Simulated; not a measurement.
# Cd4Al8F16, PBE: a self-consistent calculation at fixed positions

Program: an electronic-structure code (development build), plane waves with its own PAW datasets. The cell is a slab in vacuum. It was generated, and needn't be a real material.

## Input

Lengths are in Å, energies in eV and positions fractional. Keys for the starting density, mixing and convergence are left out.

```yaml
crystal:
  lattice:
    - [5.286689, 0.0, 0.0]
    - [-0.277933, -8.514894, 0.0]
    - [0.0, 0.0, 25.2740449]
  atoms:
    - { symbol: Cd, position: [0.76596, 0.725423, 0.42942077] }
    - { symbol: Cd, position: [0.362927, 0.785702, 0.5938289] }
    - { symbol: Cd, position: [0.678187, 0.267556, 0.41693117] }
    - { symbol: Cd, position: [0.269983, 0.274894, 0.59728796] }
    - { symbol: Al, position: [0.305122, 0.933563, 0.36118752] }
    - { symbol: Al, position: [0.813531, 0.947538, 0.53167384] }
    - { symbol: Al, position: [0.264593, 0.076971, 0.47076607] }
    - { symbol: Al, position: [0.846333, 0.05168, 0.64832165] }
    - { symbol: Al, position: [0.282565, 0.536916, 0.36259029] }
    - { symbol: Al, position: [0.84352, 0.558008, 0.54326305] }
    - { symbol: Al, position: [0.280255, 0.458668, 0.46825347] }
    - { symbol: Al, position: [0.834944, 0.472124, 0.64955816] }
    - { symbol: F, position: [0.064128, 0.952951, 0.42559465] }
    - { symbol: F, position: [0.721905, 0.953688, 0.60391026] }
    - { symbol: F, position: [0.527658, 0.03297, 0.36423849] }
    - { symbol: F, position: [0.171903, 0.068977, 0.5358879] }
    - { symbol: F, position: [0.127682, 0.570535, 0.41638705] }
    - { symbol: F, position: [0.690024, 0.585446, 0.5996926] }
    - { symbol: F, position: [0.549489, 0.442177, 0.35219656] }
    - { symbol: F, position: [0.100356, 0.43471, 0.52798158] }
    - { symbol: F, position: [0.588137, 0.010567, 0.49204151] }
    - { symbol: F, position: [0.126127, 0.996124, 0.66196571] }
    - { symbol: F, position: [0.590966, 0.496746, 0.48242006] }
    - { symbol: F, position: [0.174276, 0.531356, 0.6636866] }
    - { symbol: F, position: [0.330304, 0.761183, 0.3363134] }
    - { symbol: F, position: [0.914434, 0.774242, 0.51444189] }
    - { symbol: F, position: [0.353831, 0.270257, 0.44635691] }
    - { symbol: F, position: [0.858164, 0.259676, 0.63482658] }
kpoints:
  mp_grid: { grid: [4, 2, 1], shift: [0.5, 0.5, 0.0] }
magnetization:
  spin_polarized: false
scf:
  occupations: { method: fermi_dirac }
  lower_state_search: "off"
hamiltonian:
  pseudopotentials: { kind: paw }
  xc: pbe
efield:
  axis: 3
  dipole_correction: true
basis:
  ecutwfc: 420
```

## Result

- Free energy: -50247.0561 eV per cell, -1794.5377 eV per atom (its zero depends on the PAW datasets)
- Energy extrapolated to zero smearing: -50246.9186 eV per cell
- Valence electrons: 216
- k-points at the start of the run: 4
- Spin: not polarised

Electrons near each atom are the smooth valence density's integral over a sphere (radii in Å: Cd 1.40, Al 1.40, F 0.96). The spheres may overlap, only waves up to 11 Å⁻¹ are summed, and the values aren't ionic charges.

| Atom | Electrons |
|---|---|
| Cd 1 | 18.76 |
| Cd 2 | 18.69 |
| Cd 3 | 19.02 |
| Cd 4 | 18.71 |
| Al 5 | 5.64 |
| Al 6 | 4.19 |
| Al 7 | 3.61 |
| Al 8 | 5.25 |
| Al 9 | 4.07 |
| Al 10 | 3.52 |
| Al 11 | 4.17 |
| Al 12 | 2.93 |
| F 13 | 6.72 |
| F 14 | 6.88 |
| F 15 | 6.87 |
| F 16 | 6.78 |
| F 17 | 6.86 |
| F 18 | 6.85 |
| F 19 | 6.76 |
| F 20 | 6.81 |
| F 21 | 6.83 |
| F 22 | 6.77 |
| F 23 | 6.80 |
| F 24 | 6.66 |
| F 25 | 6.81 |
| F 26 | 6.83 |
| F 27 | 6.94 |
| F 28 | 6.80 |

Long-wave Fourier components of the smooth valence density, as its integral over the cell times exp(-iG·r), in electrons:

| h k l | d, Å | Re | Im |
|---|---|---|---|
| 0 0 1 | 25.274 | -175 | 6.52 |
| 0 0 2 | 12.637 | 79.8 | -5.92 |
| 0 1 0 | 8.515 | -2.60 | 1.68 |
| 0 0 3 | 8.425 | 12.4 | -2.86 |
| 0 1 1 | 8.069 | 6.26 | 2.86 |
| 0 1 -1 | 8.069 | -2.51 | -5.09 |
| 0 1 2 | 7.061 | -3.56 | -5.96 |
| 0 1 -2 | 7.061 | 2.76 | 7.26 |
| 0 0 4 | 6.319 | -58.0 | 14.7 |
| 0 1 3 | 5.989 | -3.87 | 5.12 |
| 0 1 -3 | 5.989 | 2.73 | -9.44 |
| 1 0 0 | 5.284 | -15.6 | -5.46 |
| 1 0 1 | 5.172 | 31.4 | 16.9 |
| 1 0 -1 | 5.172 | -7.13 | -16.7 |

This state isn't known to be the ground state.
